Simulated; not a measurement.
# Te4S2Be2, RPBE: a self-consistent calculation at fixed positions

Program: an electronic-structure code (development build), plane waves with its own PAW datasets. The cell is a known structure type with other elements put in, at an estimated volume, with no exact symmetry. It was generated, and needn't be a real material.

## Input

Lengths are in Å, energies in eV and positions fractional. Keys for the starting density, mixing and convergence are left out.

```yaml
crystal:
  lattice:
    - [3.99910466, 0.11202602, -0.08177226]
    - [1.66832441, -11.65939675, -0.11941264]
    - [0.08199904, -0.02663238, -4.05773605]
  atoms:
    - { symbol: Te, position: [0.961807, 0.145563, 0.777469] }
    - { symbol: Te, position: [0.090804, 0.829756, 0.254881] }
    - { symbol: Te, position: [0.588968, 0.856704, 0.815279] }
    - { symbol: Te, position: [0.405592, 0.142327, 0.233188] }
    - { symbol: S, position: [0.27777, 0.414073, 0.760499] }
    - { symbol: S, position: [0.694364, 0.605977, 0.22514] }
    - { symbol: Be, position: [0.232766, 0.627314, 0.733648] }
    - { symbol: Be, position: [0.804351, 0.346594, 0.176675] }
kpoints:
  mp_grid: { grid: [5, 2, 5], shift: [0.5, 0.0, 0.5] }
magnetization:
  spin_polarized: false
scf:
  occupations: { method: gaussian, width: 0.1412 }
  lower_state_search: "off"
hamiltonian:
  pseudopotentials: { kind: paw }
  xc: rpbe
basis:
  ecutwfc: 420
```

## Result

- Free energy: -29947.7561 eV per cell, -3743.4695 eV per atom (its zero depends on the PAW datasets)
- Energy extrapolated to zero smearing: -29947.7329 eV per cell
- Valence electrons: 80
- k-points at the start of the run: 26
- Spin: not polarised

Electrons near each atom are the smooth valence density's integral over a sphere (radii in Å: Te 1.40, S 1.32, Be 1.31). The spheres may overlap, only waves up to 11 Å⁻¹ are summed, and the values aren't ionic charges.

| Atom | Electrons |
|---|---|
| Te 1 | 14.21 |
| Te 2 | 14.15 |
| Te 3 | 14.17 |
| Te 4 | 14.20 |
| S 5 | 5.05 |
| S 6 | 5.04 |
| Be 7 | 1.07 |
| Be 8 | 1.01 |

Long-wave Fourier components of the smooth valence density, as its integral over the cell times exp(-iG·r), in electrons:

| h k l | d, Å | Re | Im |
|---|---|---|---|
| 0 1 0 | 11.701 | 24.1 | 1.75 |
| 0 2 0 | 5.850 | -13.6 | -2.23 |
| 0 0 1 | 4.055 | 8.63 | -0.91 |
| 1 0 0 | 3.973 | -0.14 | -4.01 |
| 0 3 0 | 3.900 | -39.0 | -5.30 |
| 1 1 0 | 3.898 | -4.32 | -2.17 |
| 0 1 1 | 3.849 | 8.66 | 0.97 |
| 0 1 -1 | 3.814 | -1.23 | 0.29 |
| 1 -1 0 | 3.638 | 5.63 | 0.18 |
| 1 2 0 | 3.475 | -3.19 | -0.44 |
| 0 2 1 | 3.356 | -6.90 | 4.85 |
| 0 2 -1 | 3.309 | 4.19 | -2.89 |
| 1 -2 0 | 3.126 | -4.26 | 3.15 |
| 1 3 0 | 2.956 | -10.6 | -0.23 |

This state isn't known to be the ground state.
